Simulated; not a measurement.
# CsF6Sb, r2SCAN: a self-consistent calculation at fixed positions

Program: an electronic-structure code (development build), plane waves with its own PAW datasets. The cell is a known structure type with other elements put in, at an estimated volume. It was generated, and needn't be a real material.

## Input

Lengths are in Å, energies in eV and positions fractional. Keys for the starting density, mixing and convergence are left out.

```yaml
crystal:
  lattice:
    - [3.949904, 2.280474, 2.7475]
    - [-3.949904, 2.280474, 2.7475]
    - [0.0, -4.560959, 2.7475]
  atoms:
    - { symbol: Cs, position: [0.5, 0.5, 0.5] }
    - { symbol: F, position: [0.716, 0.789, 0.103] }
    - { symbol: F, position: [0.103, 0.716, 0.789] }
    - { symbol: F, position: [0.789, 0.103, 0.716] }
    - { symbol: F, position: [0.284, 0.211, 0.897] }
    - { symbol: F, position: [0.897, 0.284, 0.211] }
    - { symbol: F, position: [0.211, 0.897, 0.284] }
    - { symbol: Sb, position: [0.0, 0.0, 0.0] }
kpoints:
  mp_grid: { grid: [4, 4, 4], shift: [0.5, 0.5, 0.5] }
magnetization:
  spin_polarized: false
scf:
  occupations: { method: fermi_dirac }
  lower_state_search: "off"
hamiltonian:
  pseudopotentials: { kind: paw }
  xc: r2scan
basis:
  ecutwfc: 500
```

## Result

- Free energy: -17048.2535 eV per cell, -2131.0317 eV per atom (its zero depends on the PAW datasets)
- Energy extrapolated to zero smearing: -17048.2535 eV per cell
- Valence electrons: 66
- k-points at the start of the run: 12
- Spin: not polarised

Electrons near each atom are the smooth valence density's integral over a sphere (radii in Å: Cs 1.40, F 0.96, Sb 1.40). The spheres may overlap, only waves up to 11 Å⁻¹ are summed, and the values aren't ionic charges.

| Atom | Electrons |
|---|---|
| Cs 1 | 6.69 |
| F 2 | 6.73 |
| F 3 | 6.73 |
| F 4 | 6.73 |
| F 5 | 6.73 |
| F 6 | 6.73 |
| F 7 | 6.73 |
| Sb 8 | 13.77 |

Long-wave Fourier components of the smooth valence density, as the integral over the cell of the density times exp(-iG·r), in electrons:

| h k l | d, Å | Re | Im |
|---|---|---|---|
| 0 0 1 | 5.264 | 16.6 | 0.00 |
| 0 1 0 | 5.264 | 16.6 | 0.00 |
| 1 0 0 | 5.264 | 16.6 | 0.00 |
| 0 1 -1 | 3.950 | 11.7 | 0.00 |
| 1 0 -1 | 3.950 | 11.7 | 0.00 |
| 1 -1 0 | 3.950 | 11.7 | 0.00 |
| 1 1 0 | 3.530 | 15.9 | 0.00 |
| 0 1 1 | 3.530 | 15.9 | 0.00 |
| 1 0 1 | 3.530 | 15.9 | 0.00 |
| 1 1 -1 | 3.159 | 12.5 | 0.00 |
| 1 -1 1 | 3.159 | 12.5 | 0.00 |
| 1 -1 -1 | 3.159 | 12.5 | 0.00 |
| 1 1 1 | 2.748 | -18.7 | 0.00 |
| 0 0 2 | 2.632 | -5.42 | 0.00 |

This state isn't known to be the ground state.
